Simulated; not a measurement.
# Ti2N2Br2, a composed functional: a self-consistent calculation at fixed positions

Program: an electronic-structure code (development build), plane waves with its own PAW datasets. The cell is strained, with displaced atoms. It was generated, and needn't be a real material.

## Input

Lengths are in Å, energies in eV and positions fractional. Keys for the starting density, mixing and convergence are left out.

```yaml
crystal:
  lattice:
    - [3.873586, 0.049592, -0.030709]
    - [0.042293, 3.195256, 0.028041]
    - [-0.065155, 0.069763, 8.284097]
  atoms:
    - { symbol: Ti, position: [0.978918, 0.50423, 0.080287], spin: 1.0 }
    - { symbol: Ti, position: [0.506631, 0.992046, 0.912594], spin: 1.0 }
    - { symbol: "N", position: [0.028718, 0.001067, 0.928451], spin: 0.0 }
    - { symbol: "N", position: [0.498227, 0.481146, 0.058093], spin: 0.0 }
    - { symbol: Br, position: [0.999444, 0.016114, 0.322956], spin: 0.0 }
    - { symbol: Br, position: [0.497563, 0.515344, 0.65832], spin: 0.0 }
kpoints:
  mp_grid: { grid: [3, 3, 1], shift: [0, 0, 0] }
magnetization:
  spin_polarized: true
scf:
  occupations: { method: fermi_dirac }
hamiltonian:
  pseudopotentials: { kind: paw }
  xc:
    exchange: pbe
    correlation: pbe
    exx: { coeff: 0.344, omega: 0.145 }
basis:
  ecutwfc: 420
```

## Result

The hybrid ran on the mesh above. Its free energy and density were then corrected to a 5×6×2 mesh, by adding the change that a PBE run showed between the two meshes.

- Free energy: -11345.3172 eV per cell, -1890.8862 eV per atom (its zero depends on the PAW datasets)
- Valence electrons: 48
- k-points at the start of the run: 5
- Spin: collinear, with every site's spin moment under 0.01 μB

Electrons near each atom are the smooth valence density's integral over a sphere (radii in Å: Ti 1.40, N 1.02, Br 1.40). The spheres may overlap, only waves up to 11 Å⁻¹ are summed, and the values aren't ionic charges.

| Atom | Electrons |
|---|---|
| Ti 1 | 11.70 |
| Ti 2 | 11.75 |
| N 3 | 5.10 |
| N 4 | 5.14 |
| Br 5 | 6.17 |
| Br 6 | 6.14 |

Long-wave Fourier components of the smooth valence density, as the integral over the cell of the density times exp(-iG·r), in electrons:

| h k l | d, Å | Re | Im |
|---|---|---|---|
| 0 0 1 | 8.282 | 21.5 | 0.46 |
| 0 0 2 | 4.141 | 9.81 | 0.30 |
| 1 0 0 | 3.872 | -0.13 | 0.66 |
| 1 0 -1 | 3.530 | -0.38 | 11.8 |
| 1 0 1 | 3.486 | 1.01 | -10.6 |
| 0 1 0 | 3.194 | 0.01 | 0.10 |
| 0 1 1 | 2.998 | -0.71 | 4.92 |
| 0 1 -1 | 2.963 | 0.76 | -4.85 |
| 1 0 -2 | 2.851 | -1.41 | 2.97 |
| 1 0 2 | 2.806 | 0.48 | -2.54 |
| 0 0 3 | 2.761 | 7.04 | 1.15 |
| 0 1 2 | 2.551 | -1.27 | 18.4 |
| 0 1 -2 | 2.508 | -1.15 | -18.0 |
| 1 1 0 | 2.496 | -2.60 | -1.23 |

This state isn't known to be the ground state. A hybrid can settle in a wrong state on a partly filled d or f shell, so these values are doubtful.
